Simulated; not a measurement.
# FeCr2, PBEsol: a self-consistent calculation at fixed positions

Program: an electronic-structure code (development build), plane waves with its own PAW datasets. The cell is a known structure type with other elements put in, at an estimated volume. It was generated, and needn't be a real material.

## Input

Lengths are in Å, energies in eV and positions fractional. Keys for the starting density, mixing and convergence are left out.

```yaml
crystal:
  lattice:
    - [1.47699605, 2.5582312, 0.0]
    - [-1.47699605, 2.5582312, 0.0]
    - [0.0, -1.70548479, 4.82430562]
  atoms:
    - { symbol: Fe, position: [0.0, 0.0, 0.0], spin: 4, spin_axis: [-0.87748, 0.45755, 0.14382] }
    - { symbol: Cr, position: [0.25, 0.25, 0.75], spin: 3, spin_axis: [0.46562, -0.36352, -0.80688] }
    - { symbol: Cr, position: [0.75, 0.75, 0.25], spin: 3, spin_axis: [0.65548, -0.72161, -0.22276] }
kpoints:
  mp_grid: { grid: [7, 7, 4], shift: [0.5, 0.5, 0.0] }
magnetization:
  noncollinear: true
  spin_orbit: false
scf:
  occupations: { method: fermi_dirac }
hamiltonian:
  pseudopotentials: { kind: paw }
  xc: pbesol
basis:
  ecutwfc: 420
```

## Result

- Free energy: -11143.6306 eV per cell, -3714.5435 eV per atom (its zero depends on the PAW datasets)
- Energy extrapolated to zero smearing: -11143.5658 eV per cell
- Valence electrons: 44
- k-points at the start of the run: 112
- Spin: spinor wavefunctions, with every site's spin moment under 0.01 μB

Electrons near each atom are the smooth valence density's integral over a sphere (radii in Å: Fe 1.40, Cr 1.40). The spheres may overlap, only waves up to 11 Å⁻¹ are summed, and the values aren't ionic charges.

| Atom | Electrons |
|---|---|
| Fe 1 | 17.69 |
| Cr 2 | 14.17 |
| Cr 3 | 14.17 |

Long-wave Fourier components of the smooth valence density, as its integral over the cell times exp(-iG·r), in electrons:

| h k l | d, Å | Re | Im |
|---|---|---|---|
| 0 0 1 | 4.824 | 13.9 | 0.00 |
| 0 1 0 | 2.519 | 10.2 | 0.00 |
| 1 1 -1 | 2.519 | 10.2 | 0.00 |
| 1 0 0 | 2.519 | 10.2 | 0.00 |
| 0 0 2 | 2.412 | -5.97 | 0.00 |
| 1 1 0 | 2.412 | -5.91 | 0.00 |
| 0 1 -1 | 2.412 | -5.91 | 0.00 |
| 1 0 -1 | 2.412 | -5.91 | 0.00 |
| 1 1 -2 | 2.089 | 22.5 | 0.00 |
| 0 1 1 | 2.089 | 22.5 | 0.00 |
| 1 0 1 | 2.089 | 22.5 | 0.00 |
| 0 1 -2 | 1.917 | 7.90 | 0.00 |
| 1 1 1 | 1.917 | 7.90 | 0.00 |
| 1 0 -2 | 1.917 | 7.90 | 0.00 |

This state isn't known to be the ground state.
